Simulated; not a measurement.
# Pd2Cu2Se9Rb2, a composed functional: a self-consistent calculation at fixed positions

Program: an electronic-structure code (development build), plane waves with its own PAW datasets. The cell is a crystal's, with a point defect. It was generated, and needn't be a real material.

## Input

Lengths are in Å, energies in eV and positions fractional. Keys for the starting density, mixing and convergence are left out.

```yaml
crystal:
  lattice:
    - [6.201922, -0.013302, 0.082739]
    - [-0.015459, 7.268544, -0.02936]
    - [-1.780824, -0.031434, 8.654723]
  atoms:
    - { symbol: Pd, position: [0.508898, 0.003749, 0.529506] }
    - { symbol: Pd, position: [0.529769, 0.503289, 0.500595] }
    - { symbol: Cu, position: [0.115583, 0.250865, 0.604198] }
    - { symbol: Cu, position: [0.920395, 0.764537, 0.407772] }
    - { symbol: Se, position: [0.734487, 0.255616, 0.634109] }
    - { symbol: Se, position: [0.267449, 0.744059, 0.35732] }
    - { symbol: Se, position: [0.690511, 0.242933, 0.880825] }
    - { symbol: Se, position: [0.305866, 0.728159, 0.112391] }
    - { symbol: Se, position: [0.044068, 0.768535, 0.660002] }
    - { symbol: Se, position: [0.950795, 0.250308, 0.355108] }
    - { symbol: Se, position: [0.685978, 0.502915, 0.288326] }
    - { symbol: Se, position: [0.647507, 0.037767, 0.289785] }
    - { symbol: Se, position: [0.328379, 0.501169, 0.70777] }
    - { symbol: Rb, position: [0.244992, 0.250943, 0.044595] }
    - { symbol: Rb, position: [0.762155, 0.7543, 0.964004] }
kpoints:
  mp_grid: { grid: [3, 3, 2], shift: [0.0, 0.0, 0.0] }
magnetization:
  spin_polarized: false
scf:
  occupations: { method: fermi_dirac, width: 0.0805 }
  lower_state_search: "off"
hamiltonian:
  pseudopotentials: { kind: paw }
  xc: { exchange: r2scan, correlation: pbe }
basis:
  ecutwfc: 500
```

## Result

- Free energy: -83090.2765 eV per cell, -5539.3518 eV per atom (its zero depends on the PAW datasets)
- Energy extrapolated to zero smearing: -83090.2695 eV per cell
- Valence electrons: 236
- k-points at the start of the run: 10
- Spin: not polarised

Electrons near each atom are the smooth valence density's integral over a sphere (radii in Å: Pd 1.40, Cu 1.40, Se 1.40, Rb 1.40). The spheres may overlap, only waves up to 11 Å⁻¹ are summed, and the values aren't ionic charges.

| Atom | Electrons |
|---|---|
| Pd 1 | 17.22 |
| Pd 2 | 17.57 |
| Cu 3 | 18.63 |
| Cu 4 | 18.75 |
| Se 5 | 15.38 |
| Se 6 | 15.26 |
| Se 7 | 15.10 |
| Se 8 | 15.15 |
| Se 9 | 15.01 |
| Se 10 | 15.13 |
| Se 11 | 15.19 |
| Se 12 | 15.02 |
| Se 13 | 15.06 |
| Rb 14 | 7.47 |
| Rb 15 | 7.48 |

Long-wave Fourier components of the smooth valence density, as its integral over the cell times exp(-iG·r), in electrons:

| h k l | d, Å | Re | Im |
|---|---|---|---|
| 0 0 1 | 8.678 | -73.7 | -10.0 |
| 0 1 0 | 7.268 | -14.4 | -3.30 |
| 1 0 0 | 6.091 | -9.03 | 13.0 |
| 0 1 -1 | 5.594 | -29.2 | 10.2 |
| 0 1 1 | 5.550 | 32.4 | -5.98 |
| 1 0 -1 | 5.497 | -18.7 | -10.3 |
| 1 -1 0 | 4.682 | -23.1 | 6.19 |
| 1 1 0 | 4.655 | 36.7 | 15.4 |
| 1 0 1 | 4.595 | 3.13 | -1.02 |
| 1 -1 -1 | 4.384 | -3.74 | -7.85 |
| 1 1 -1 | 4.384 | 20.7 | -2.31 |
| 0 0 2 | 4.339 | 4.92 | -0.31 |
| 1 -1 1 | 3.899 | -3.28 | 11.7 |
| 1 0 -2 | 3.898 | 33.9 | -8.44 |

This state isn't known to be the ground state.
